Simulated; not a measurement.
# CdO3Zr, r2SCAN: a self-consistent calculation at fixed positions

Program: an electronic-structure code (development build), plane waves with its own PAW datasets. The cell is a known structure type with other elements put in, at an estimated volume. It was generated, and needn't be a real material.

## Input

Lengths are in Å, energies in eV and positions fractional. Keys for the starting density, mixing and convergence are left out.

```yaml
crystal:
  lattice:
    - [2.858281, 2.861678, 0.0]
    - [2.858281, -2.861678, 0.0]
    - [0.0, 0.0, -4.01227]
  atoms:
    - { symbol: Cd, position: [0.0, 0.0, 0.0] }
    - { symbol: O, position: [0.482, 0.038, 0.5] }
    - { symbol: O, position: [0.962, 0.518, 0.5] }
    - { symbol: O, position: [0.48, 0.52, 0.0] }
    - { symbol: Zr, position: [0.469, 0.531, 0.5] }
kpoints:
  mp_grid: { grid: [5, 5, 5], shift: [0.0, 0.0, 0.5] }
magnetization:
  spin_polarized: false
scf:
  occupations: { method: fermi_dirac }
  lower_state_search: "off"
hamiltonian:
  pseudopotentials: { kind: paw }
  xc: r2scan
basis:
  ecutwfc: 500
```

## Result

- Free energy: -14172.8300 eV per cell, -2834.5660 eV per atom (its zero depends on the PAW datasets)
- Energy extrapolated to zero smearing: -14172.8268 eV per cell
- Valence electrons: 50
- k-points at the start of the run: 27
- Spin: not polarised

Electrons near each atom are the smooth valence density's integral over a sphere (radii in Å: Cd 1.40, O 0.95, Zr 1.40). The spheres may overlap, only waves up to 11 Å⁻¹ are summed, and the values aren't ionic charges.

| Atom | Electrons |
|---|---|
| Cd 1 | 18.25 |
| O 2 | 5.78 |
| O 3 | 5.78 |
| O 4 | 5.79 |
| Zr 5 | 10.86 |

Long-wave Fourier components of the smooth valence density, as its integral over the cell times exp(-iG·r), in electrons:

| h k l | d, Å | Re | Im |
|---|---|---|---|
| 0 1 0 | 4.045 | 2.72 | 1.51 |
| 1 0 0 | 4.045 | 2.72 | -1.51 |
| 0 0 1 | 4.012 | 2.66 | 0.00 |
| 1 -1 0 | 2.862 | 14.1 | 0.14 |
| 1 1 0 | 2.858 | 14.2 | 0.00 |
| 0 1 1 | 2.849 | 14.1 | 0.04 |
| 0 1 -1 | 2.849 | 14.1 | 0.04 |
| 1 0 1 | 2.849 | 14.1 | -0.04 |
| 1 0 -1 | 2.849 | 14.1 | -0.04 |
| 1 -1 1 | 2.330 | 17.6 | 1.85 |
| 1 -1 -1 | 2.330 | 17.6 | 1.85 |
| 1 1 1 | 2.328 | 17.8 | 0.00 |
| 1 1 -1 | 2.328 | 17.8 | 0.00 |
| 0 2 0 | 2.022 | 21.4 | -4.17 |

This state isn't known to be the ground state.
